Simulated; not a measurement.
# Hg2Se2ErNiSb, r2SCAN +U: a self-consistent calculation at fixed positions

Program: an electronic-structure code (development build), plane waves with its own PAW datasets. The cell is a stack of two films. It was generated, and needn't be a real material.

## Input

Lengths are in Å, energies in eV and positions fractional. Keys for the starting density, mixing and convergence are left out.

```yaml
crystal:
  lattice:
    - [4.381572, -0.056255, -0.011959]
    - [2.239504, -3.778878, -0.013693]
    - [-0.031248, 0.023273, 11.609971]
  atoms:
    - { symbol: Hg, position: [0.895606, 0.696553, 0.093552] }
    - { symbol: Hg, position: [0.23123, 0.054985, 0.4005] }
    - { symbol: Se, position: [0.226528, 0.021689, 0.182693] }
    - { symbol: Se, position: [0.571819, 0.36327, 0.484876] }
    - { symbol: Er, position: [0.932743, 0.613086, 0.871071] }
    - { symbol: Ni, position: [0.589402, 0.247982, 0.782501] }
    - { symbol: Sb, position: [0.338429, 0.875042, 0.707599] }
kpoints:
  mp_grid: { grid: [5, 5, 2], shift: [0.0, 0.0, 0.0] }
magnetization:
  spin_polarized: true
scf:
  occupations: { method: fermi_dirac }
hamiltonian:
  pseudopotentials: { kind: paw }
  xc: r2scan
  hubbard:
    projectors: all-electron-ortho-atomic
    sites: [{ species: Er, l: f, u_eff: 2.04 }]
basis:
  ecutwfc: 500
```

## Result

- Free energy: -63056.0543 eV per cell, -9008.0078 eV per atom (its zero depends on the PAW datasets)
- Energy extrapolated to zero smearing: -63055.9717 eV per cell
- Valence electrons: 127
- k-points at the start of the run: 26
- Spin: collinear
- Total spin moment of the cell: about 3.6 μB

Electrons near each atom are the smooth valence density's integral over a sphere (radii in Å: Hg 1.40, Se 1.40, Er 1.40, Ni 1.38, Sb 1.40). The spheres may overlap, only waves up to 11 Å⁻¹ are summed, and the values aren't ionic charges. The spin moments are the program's own, from other spheres that don't overlap.

| Atom | Electrons | Spin moment, μB |
|---|---|---|
| Hg 1 | 18.69 | 0.04 |
| Hg 2 | 18.61 | 0.01 |
| Se 3 | 15.03 | 0.09 |
| Se 4 | 14.94 | 0.04 |
| Er 5 | 19.95 | 3.04 |
| Ni 6 | 17.75 | 0.05 |
| Sb 7 | 13.18 | 0.03 |

Eigenvalues of the Hubbard occupation matrices (spin up; spin down):

- Er 5 4f: 1.00 1.00 1.00 1.00 1.00 1.00 1.00; 0.01 0.01 0.02 1.00 1.00 1.00 1.00

Long-wave Fourier components of the smooth valence density, as its integral over the cell times exp(-iG·r), in electrons:

| h k l | d, Å | Re | Im |
|---|---|---|---|
| 0 0 1 | 11.610 | 5.69 | 8.83 |
| 0 0 2 | 5.805 | -10.4 | 11.7 |
| 0 0 3 | 3.870 | -36.0 | -37.7 |
| 1 1 0 | 3.826 | -9.59 | -6.44 |
| 0 1 0 | 3.750 | 8.24 | 0.85 |
| 1 0 0 | 3.741 | 0.60 | -6.51 |
| 1 1 -1 | 3.641 | -7.54 | 10.4 |
| 1 1 1 | 3.626 | -48.5 | 22.3 |
| 0 1 -1 | 3.572 | -14.3 | 42.7 |
| 0 1 1 | 3.564 | -9.88 | 8.76 |
| 1 0 -1 | 3.563 | 46.1 | 31.4 |
| 1 0 1 | 3.558 | 10.3 | 2.21 |
| 1 1 -2 | 3.204 | 1.22 | 10.6 |
| 1 1 2 | 3.185 | -7.14 | 4.07 |

This state isn't known to be the ground state. An open f shell has many self-consistent states, and a run often ends in a higher one.
